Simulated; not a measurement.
# Co4Sc2Sn2, PBE: a self-consistent calculation at fixed positions

Program: an electronic-structure code (development build), plane waves with its own PAW datasets. The cell is strained, with displaced atoms. It was generated, and needn't be a real material.

## Input

Lengths are in Å, energies in eV and positions fractional. Keys for the starting density, mixing and convergence are left out.

```yaml
crystal:
  lattice:
    - [-3.033037, 6.062131, 3.003552]
    - [3.041395, -0.018642, 3.049193]
    - [3.021396, 3.024566, 0.001357]
  atoms:
    - { symbol: Co, position: [0.109428, 0.359326, 0.248038] }
    - { symbol: Co, position: [0.627896, 0.848771, 0.251996] }
    - { symbol: Co, position: [0.38145, 0.129018, 0.743142] }
    - { symbol: Co, position: [0.875586, 0.621755, 0.773578] }
    - { symbol: Sc, position: [0.233892, 0.683993, 0.551938] }
    - { symbol: Sc, position: [0.735504, 0.224468, 0.533275] }
    - { symbol: Sn, position: [0.024202, 0.011409, 0.97056] }
    - { symbol: Sn, position: [0.500085, 0.530879, 0.955479] }
kpoints:
  mp_grid: { grid: [3, 5, 5], shift: [0.5, 0.0, 0.0] }
magnetization:
  spin_polarized: false
scf:
  occupations: { method: fermi_dirac }
  lower_state_search: "off"
hamiltonian:
  pseudopotentials: { kind: paw }
  xc: pbe
basis:
  ecutwfc: 420
```

## Result

- Free energy: -36826.2584 eV per cell, -4603.2823 eV per atom (its zero depends on the PAW datasets)
- Energy extrapolated to zero smearing: -36826.1337 eV per cell
- Valence electrons: 118
- k-points at the start of the run: 38
- Spin: not polarised

Electrons near each atom are the smooth valence density's integral over a sphere (radii in Å: Co 1.39, Sc 1.40, Sn 1.40). The spheres may overlap, only waves up to 11 Å⁻¹ are summed, and the values aren't ionic charges.

| Atom | Electrons |
|---|---|
| Co 1 | 16.98 |
| Co 2 | 16.86 |
| Co 3 | 17.00 |
| Co 4 | 16.84 |
| Sc 5 | 10.10 |
| Sc 6 | 10.09 |
| Sn 7 | 12.75 |
| Sn 8 | 12.71 |

Long-wave Fourier components of the smooth valence density, as the integral over the cell of the density times exp(-iG·r), in electrons:

| h k l | d, Å | Re | Im |
|---|---|---|---|
| 1 0 0 | 6.981 | 0.81 | -0.08 |
| 0 1 0 | 3.678 | -2.87 | 0.72 |
| 1 0 1 | 3.657 | 4.23 | -2.39 |
| 0 1 1 | 3.655 | 0.00 | 2.24 |
| 1 -1 0 | 3.526 | 6.18 | 3.58 |
| 1 1 1 | 3.497 | -2.66 | -1.55 |
| 0 0 1 | 3.495 | 5.47 | 7.92 |
| 2 0 0 | 3.491 | 7.23 | -5.32 |
| 1 1 0 | 3.037 | -22.5 | -2.35 |
| 2 0 1 | 3.032 | -21.5 | 0.76 |
| 1 -1 -1 | 3.029 | -21.6 | -0.41 |
| 2 -1 0 | 2.795 | -0.85 | -0.42 |
| 2 1 1 | 2.776 | -3.66 | -1.58 |
| 1 0 -1 | 2.774 | 0.23 | 2.08 |

This state isn't known to be the ground state. Spin polarisation was switched off, and a magnetic state may lie much lower.
